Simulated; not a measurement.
# Co2Si2Ca, a composed functional: a self-consistent calculation at fixed positions

Program: an electronic-structure code (development build), plane waves with its own PAW datasets. The cell is a known structure type with other elements put in, then strained and with its atoms displaced. It was generated, and needn't be a real material.

## Input

Lengths are in Å, energies in eV and positions fractional. Keys for the starting density, mixing and convergence are left out.

```yaml
crystal:
  lattice:
    - [0.002715, 3.969587, 0.002772]
    - [3.968084, 0.002715, 0.009889]
    - [1.973405, 1.982789, -4.788456]
  atoms:
    - { symbol: Co, position: [0.216189, 0.702493, 0.501021] }
    - { symbol: Co, position: [0.762107, 0.28699, 0.472096] }
    - { symbol: Si, position: [0.423286, 0.415554, 0.219881] }
    - { symbol: Si, position: [0.579584, 0.655694, 0.762298] }
    - { symbol: Ca, position: [0.031872, 0.970589, 0.009571] }
kpoints:
  mp_grid: { grid: [5, 5, 4], shift: [0.0, 0.0, 0.0] }
magnetization:
  spin_polarized: false
scf:
  occupations: { method: fermi_dirac, width: 0.1249 }
  lower_state_search: "off"
hamiltonian:
  pseudopotentials: { kind: paw }
  xc: { exchange: { b88: 0.54, rpbe: 0.46 }, correlation: pbesol }
basis:
  ecutwfc: 420
```

## Result

- Free energy: -13383.1827 eV per cell, -2676.6365 eV per atom (its zero depends on the PAW datasets)
- Energy extrapolated to zero smearing: -13383.0883 eV per cell
- Valence electrons: 52
- k-points at the start of the run: 51
- Spin: not polarised

Electrons near each atom are the smooth valence density's integral over a sphere (radii in Å: Co 1.39, Si 1.40, Ca 1.40). The spheres may overlap, only waves up to 11 Å⁻¹ are summed, and the values aren't ionic charges.

| Atom | Electrons |
|---|---|
| Co 1 | 16.91 |
| Co 2 | 16.91 |
| Si 3 | 3.95 |
| Si 4 | 3.76 |
| Ca 5 | 8.68 |

Long-wave Fourier components of the smooth valence density, as its integral over the cell times exp(-iG·r), in electrons:

| h k l | d, Å | Re | Im |
|---|---|---|---|
| 0 0 1 | 4.795 | -21.5 | -2.96 |
| 0 1 0 | 3.673 | -3.30 | 1.55 |
| 1 0 0 | 3.670 | 7.36 | -1.03 |
| 1 0 1 | 3.666 | 2.90 | -2.03 |
| 0 1 1 | 3.660 | 8.66 | 1.86 |
| 1 1 1 | 2.808 | -15.7 | -5.05 |
| 1 -1 0 | 2.804 | -17.6 | -2.45 |
| 0 1 -1 | 2.495 | 13.1 | 0.54 |
| 1 0 -1 | 2.491 | -0.24 | -0.61 |
| 1 0 2 | 2.488 | 4.40 | -1.63 |
| 0 1 2 | 2.483 | 3.37 | -0.17 |
| 1 1 0 | 2.428 | 25.2 | 1.93 |
| 1 -1 1 | 2.424 | 25.6 | 0.61 |
| 1 1 2 | 2.418 | 25.3 | 5.19 |

This state isn't known to be the ground state.
